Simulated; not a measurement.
# B6N12Li2Sr8, a composed functional: a self-consistent calculation at fixed positions

Program: an electronic-structure code (development build), plane waves with its own PAW datasets. The cell is disordered. It was generated, and needn't be a real material.

## Input

Lengths are in Å, energies in eV and positions fractional. Keys for the starting density, mixing and convergence are left out.

```yaml
crystal:
  lattice:
    - [8.919269, 0.041002, 1.535525]
    - [1.142724, 8.148516, 0.036662]
    - [0.695063, -0.322693, 6.516256]
  atoms:
    - { symbol: B, position: [0.069373, 0.987463, 0.637522] }
    - { symbol: B, position: [0.865808, 0.647019, 0.945618] }
    - { symbol: B, position: [0.004764, 0.976128, 0.3284] }
    - { symbol: B, position: [0.606339, 0.136158, 0.663336] }
    - { symbol: B, position: [0.674125, 0.806226, 0.102337] }
    - { symbol: B, position: [0.998652, 0.190758, 0.490709] }
    - { symbol: "N", position: [0.745361, 0.447614, 0.989021] }
    - { symbol: "N", position: [0.586873, 0.638797, 0.980144] }
    - { symbol: "N", position: [0.092825, 0.629328, 0.965179] }
    - { symbol: "N", position: [0.00213, 0.808124, 0.852345] }
    - { symbol: "N", position: [0.7184, 0.341667, 0.751511] }
    - { symbol: "N", position: [0.201061, 0.049338, 0.374845] }
    - { symbol: "N", position: [0.476487, 0.658011, 0.265164] }
    - { symbol: "N", position: [0.492066, 0.499362, 0.844389] }
    - { symbol: "N", position: [0.476105, 0.85038, 0.036236] }
    - { symbol: "N", position: [0.359759, 0.87097, 0.31808] }
    - { symbol: "N", position: [0.260002, 0.464804, 0.945409] }
    - { symbol: "N", position: [0.463765, 0.4445, 0.122772] }
    - { symbol: Li, position: [0.509412, 0.044109, 0.386972] }
    - { symbol: Li, position: [0.103546, 0.008618, 0.971968] }
    - { symbol: Sr, position: [0.992916, 0.363487, 0.136388] }
    - { symbol: Sr, position: [0.761794, 0.104845, 0.003225] }
    - { symbol: Sr, position: [0.800582, 0.809756, 0.601526] }
    - { symbol: Sr, position: [0.370658, 0.167089, 0.032193] }
    - { symbol: Sr, position: [0.414963, 0.775882, 0.675588] }
    - { symbol: Sr, position: [0.237229, 0.304708, 0.601818] }
    - { symbol: Sr, position: [0.607794, 0.401651, 0.422661] }
    - { symbol: Sr, position: [0.176622, 0.646448, 0.327264] }
kpoints:
  mp_grid: { grid: [2, 3, 3], shift: [0.0, 0.0, 0.0] }
magnetization:
  spin_polarized: false
scf:
  occupations: { method: fermi_dirac }
  lower_state_search: "off"
hamiltonian:
  pseudopotentials: { kind: paw }
  xc: { exchange: r2scan, correlation: pbesol }
basis:
  ecutwfc: 500
```

## Result

- Free energy: -34443.1269 eV per cell, -1230.1117 eV per atom (its zero depends on the PAW datasets)
- Energy extrapolated to zero smearing: -34442.9338 eV per cell
- Valence electrons: 164
- k-points at the start of the run: 10
- Spin: not polarised

Electrons near each atom are the smooth valence density's integral over a sphere (radii in Å: B 1.15, N 1.02, Li 1.40, Sr 1.40). The spheres may overlap, only waves up to 11 Å⁻¹ are summed, and the values aren't ionic charges.

| Atom | Electrons |
|---|---|
| B 1 | 2.40 |
| B 2 | 2.35 |
| B 3 | 2.44 |
| B 4 | 2.31 |
| B 5 | 2.43 |
| B 6 | 2.43 |
| N 7 | 4.51 |
| N 8 | 4.52 |
| N 9 | 4.53 |
| N 10 | 4.54 |
| N 11 | 4.43 |
| N 12 | 4.68 |
| N 13 | 4.57 |
| N 14 | 4.45 |
| N 15 | 4.62 |
| N 16 | 4.59 |
| N 17 | 4.56 |
| N 18 | 4.48 |
| Li 19 | 2.84 |
| Li 20 | 2.87 |
| Sr 21 | 8.14 |
| Sr 22 | 8.10 |
| Sr 23 | 8.08 |
| Sr 24 | 8.14 |
| Sr 25 | 8.04 |
| Sr 26 | 8.11 |
| Sr 27 | 8.13 |
| Sr 28 | 8.08 |

Long-wave Fourier components of the smooth valence density, as its integral over the cell times exp(-iG·r), in electrons:

| h k l | d, Å | Re | Im |
|---|---|---|---|
| 1 0 0 | 8.601 | -15.0 | -7.54 |
| 0 1 0 | 8.124 | -9.77 | 3.67 |
| 1 1 0 | 6.428 | 10.2 | -4.09 |
| 0 0 1 | 6.296 | 17.7 | -2.91 |
| 1 0 1 | 5.933 | -13.0 | 9.39 |
| 1 -1 0 | 5.493 | 5.46 | 1.72 |
| 0 1 -1 | 5.159 | -10.2 | -2.39 |
| 1 1 1 | 4.886 | -12.8 | 2.06 |
| 0 1 1 | 4.812 | -12.7 | -0.39 |
| 1 -1 1 | 4.702 | -2.83 | 13.3 |
| 1 0 -1 | 4.514 | 8.25 | 5.46 |
| 2 0 0 | 4.300 | 3.18 | -3.15 |
| 1 1 -1 | 4.190 | 6.55 | 4.71 |
| 2 0 1 | 4.130 | 4.49 | -2.64 |

This state isn't known to be the ground state.
